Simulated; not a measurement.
# Au3Y3Sn3, r2SCAN: a self-consistent calculation at fixed positions

Program: an electronic-structure code (development build), plane waves with its own PAW datasets. The cell is a slab in vacuum. It was generated, and needn't be a real material.

## Input

Lengths are in Å, energies in eV and positions fractional. Keys for the starting density, mixing and convergence are left out.

```yaml
crystal:
  lattice:
    - [4.820299, 0.0, 0.0]
    - [-2.083722, 7.837815, 0.0]
    - [0.0, 0.0, 22.68215673]
  atoms:
    - { symbol: Au, position: [0.000535, 0.641556, 0.44760316] }
    - { symbol: Au, position: [0.728413, 0.095977, 0.53420004] }
    - { symbol: Au, position: [0.474313, 0.552369, 0.6252561] }
    - { symbol: "Y", position: [0.465978, 0.552076, 0.37474391] }
    - { symbol: "Y", position: [0.171096, 0.00532, 0.46535157] }
    - { symbol: "Y", position: [0.934326, 0.4716, 0.556128] }
    - { symbol: Sn, position: [0.814963, 0.272534, 0.41600907] }
    - { symbol: Sn, position: [0.553398, 0.733347, 0.50475892] }
    - { symbol: Sn, position: [0.27748, 0.175199, 0.60412535] }
kpoints:
  mp_grid: { grid: [4, 3, 1], shift: [0.5, 0.5, 0.0] }
magnetization:
  spin_polarized: false
scf:
  occupations: { method: fermi_dirac }
  lower_state_search: "off"
hamiltonian:
  pseudopotentials: { kind: paw }
  xc: r2scan
efield:
  axis: 3
  dipole_correction: true
basis:
  ecutwfc: 500
```

## Result

- Free energy: -69186.9980 eV per cell, -7687.4442 eV per atom (its zero depends on the PAW datasets)
- Energy extrapolated to zero smearing: -69186.9108 eV per cell
- Valence electrons: 132
- k-points at the start of the run: 6
- Spin: not polarised

Electrons near each atom are the smooth valence density's integral over a sphere (radii in Å: Au 1.40, Y 1.40, Sn 1.40). The spheres may overlap, only waves up to 11 Å⁻¹ are summed, and the values aren't ionic charges.

| Atom | Electrons |
|---|---|
| Au 1 | 18.01 |
| Au 2 | 17.90 |
| Au 3 | 17.79 |
| Y 4 | 8.68 |
| Y 5 | 8.75 |
| Y 6 | 8.76 |
| Sn 7 | 12.19 |
| Sn 8 | 12.27 |
| Sn 9 | 12.09 |

Long-wave Fourier components of the smooth valence density, as its integral over the cell times exp(-iG·r), in electrons:

| h k l | d, Å | Re | Im |
|---|---|---|---|
| 0 0 1 | 22.682 | -115 | 6.92 |
| 0 0 2 | 11.341 | 71.7 | -8.78 |
| 0 1 0 | 7.838 | -19.3 | -1.12 |
| 0 0 3 | 7.561 | -24.4 | 3.94 |
| 0 1 1 | 7.408 | 17.3 | 0.13 |
| 0 1 -1 | 7.408 | 6.82 | -0.38 |
| 0 1 2 | 6.448 | -4.69 | 1.53 |
| 0 1 -2 | 6.448 | 14.4 | 5.76 |
| 0 0 4 | 5.670 | -7.79 | 4.67 |
| 0 1 3 | 5.442 | -8.36 | -2.95 |
| 0 1 -3 | 5.442 | -33.2 | -14.6 |
| 1 0 0 | 4.659 | -6.30 | 10.5 |
| 0 1 4 | 4.594 | 12.9 | 4.31 |
| 0 1 -4 | 4.594 | 40.3 | 23.8 |

This state isn't known to be the ground state.
